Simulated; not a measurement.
# Bi4Sm2Au2, PBE: a self-consistent calculation at fixed positions

Program: an electronic-structure code (development build), plane waves with its own PAW datasets. The cell is strained, with displaced atoms. It was generated, and needn't be a real material.

## Input

Lengths are in Å, energies in eV and positions fractional. Keys for the starting density, mixing and convergence are left out.

```yaml
crystal:
  lattice:
    - [4.669272, 0.000534, -1.0e-06]
    - [0.000534, 4.671515, 0.002102]
    - [-2.0e-06, 0.004456, 9.906762]
  atoms:
    - { symbol: Bi, position: [0.257465, 0.260087, 0.817748] }
    - { symbol: Bi, position: [0.745104, 0.731033, 0.17718] }
    - { symbol: Sm, position: [0.758858, 0.753056, 0.768964] }
    - { symbol: Sm, position: [0.228295, 0.251398, 0.233692] }
    - { symbol: Bi, position: [0.748717, 0.241685, 0.499536] }
    - { symbol: Bi, position: [0.240359, 0.744247, 0.498519] }
    - { symbol: Au, position: [0.762894, 0.264841, 0.996662] }
    - { symbol: Au, position: [0.244426, 0.757095, 0.998727] }
kpoints:
  mp_grid: { grid: [4, 4, 2], shift: [0.0, 0.0, 0.0] }
magnetization:
  spin_polarized: false
scf:
  occupations: { method: fermi_dirac }
  lower_state_search: "off"
hamiltonian:
  pseudopotentials: { kind: paw }
  xc: pbe
basis:
  ecutwfc: 420
```

## Result

- Free energy: -92369.4917 eV per cell, -11546.1865 eV per atom (its zero depends on the PAW datasets)
- Energy extrapolated to zero smearing: -92368.6792 eV per cell
- Valence electrons: 130
- k-points at the start of the run: 20
- Spin: not polarised

Electrons near each atom are the smooth valence density's integral over a sphere (radii in Å: Bi 1.40, Sm 1.40, Au 1.40). The spheres may overlap, only waves up to 11 Å⁻¹ are summed, and the values aren't ionic charges.

| Atom | Electrons |
|---|---|
| Bi 1 | 12.91 |
| Bi 2 | 12.92 |
| Sm 3 | 13.68 |
| Sm 4 | 13.67 |
| Bi 5 | 12.83 |
| Bi 6 | 12.83 |
| Au 7 | 17.88 |
| Au 8 | 17.87 |

Long-wave Fourier components of the smooth valence density, as the integral over the cell of the density times exp(-iG·r), in electrons:

| h k l | d, Å | Re | Im |
|---|---|---|---|
| 0 0 1 | 9.907 | 23.5 | 0.52 |
| 0 0 2 | 4.953 | 16.0 | 1.14 |
| 0 1 0 | 4.671 | -2.49 | 0.01 |
| 1 0 0 | 4.669 | 3.81 | 0.08 |
| 0 1 1 | 4.227 | -4.85 | 1.33 |
| 0 1 -1 | 4.224 | 1.45 | -0.30 |
| 1 0 -1 | 4.224 | 4.51 | 1.49 |
| 1 0 1 | 4.224 | -2.43 | -0.60 |
| 0 1 2 | 3.400 | 10.1 | 1.01 |
| 1 0 -2 | 3.398 | -8.71 | 0.59 |
| 1 0 2 | 3.398 | 9.88 | 0.21 |
| 0 1 -2 | 3.397 | -9.21 | 0.17 |
| 1 1 0 | 3.303 | 6.60 | -1.80 |
| 0 0 3 | 3.302 | -15.1 | 0.14 |

This state isn't known to be the ground state. Spin polarisation was switched off, and a magnetic state may lie much lower.
